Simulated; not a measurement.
# H3MgK, B3LYP5: a self-consistent calculation at fixed positions

Program: an electronic-structure code (development build), plane waves with its own PAW datasets. The cell is strained, with displaced atoms. It was generated, and needn't be a real material.

## Input

Lengths are in Å, energies in eV and positions fractional. Keys for the starting density, mixing and convergence are left out.

```yaml
crystal:
  lattice:
    - [3.947131, 0.067637, 0.020688]
    - [0.067637, 4.137216, 0.035569]
    - [0.020688, 0.035569, 4.120724]
  atoms:
    - { symbol: H, position: [0.962415, 0.562734, 0.521851] }
    - { symbol: H, position: [0.504142, 0.987394, 0.468932] }
    - { symbol: H, position: [0.546432, 0.514371, 0.976066] }
    - { symbol: Mg, position: [0.532323, 0.51983, 0.488817] }
    - { symbol: K, position: [0.995365, 0.962679, 0.000307] }
kpoints:
  mp_grid: { grid: [3, 3, 3], shift: [0, 0, 0] }
magnetization:
  spin_polarized: false
scf:
  occupations: { method: methfessel_paxton, width: 0.0105 }
hamiltonian:
  pseudopotentials: { kind: paw }
  xc: b3lyp5
basis:
  ecutwfc: 420
```

## Result

The hybrid ran on the mesh above. Its free energy and density were then corrected to a 5×4×5 mesh, by adding the change that a BLYP run showed between the two meshes.

- Free energy: -3517.1293 eV per cell, -703.4259 eV per atom (its zero depends on the PAW datasets)
- Valence electrons: 22
- k-points at the start of the run: 14
- Spin: not polarised

Electrons near each atom are the smooth valence density's integral over a sphere (radii in Å: H 0.66, Mg 1.40, K 1.40). The spheres may overlap, only waves up to 11 Å⁻¹ are summed, and the values aren't ionic charges.

| Atom | Electrons |
|---|---|
| H 1 | 0.71 |
| H 2 | 0.67 |
| H 3 | 0.67 |
| Mg 4 | 9.00 |
| K 5 | 7.87 |

Long-wave Fourier components of the smooth valence density, as its integral over the cell times exp(-iG·r), in electrons:

| h k l | d, Å | Re | Im |
|---|---|---|---|
| 0 1 0 | 4.135 | -2.61 | 3.03 |
| 0 0 1 | 4.120 | -2.55 | -0.48 |
| 1 0 0 | 3.945 | -2.42 | 2.31 |
| 0 1 1 | 2.944 | 10.9 | 0.05 |
| 1 1 0 | 2.903 | 10.4 | -1.23 |
| 0 1 -1 | 2.894 | 10.8 | -0.14 |
| 1 0 1 | 2.864 | 10.9 | -0.65 |
| 1 0 -1 | 2.836 | 10.7 | -1.87 |
| 1 -1 0 | 2.808 | 10.8 | -2.07 |
| 1 1 1 | 2.395 | -0.39 | 2.52 |
| 1 1 -1 | 2.352 | -0.23 | 3.06 |
| 1 -1 -1 | 2.325 | -0.81 | 0.22 |
| 1 -1 1 | 2.316 | -0.75 | -0.37 |
| 0 2 0 | 2.067 | 9.99 | -0.44 |

This state isn't known to be the ground state.
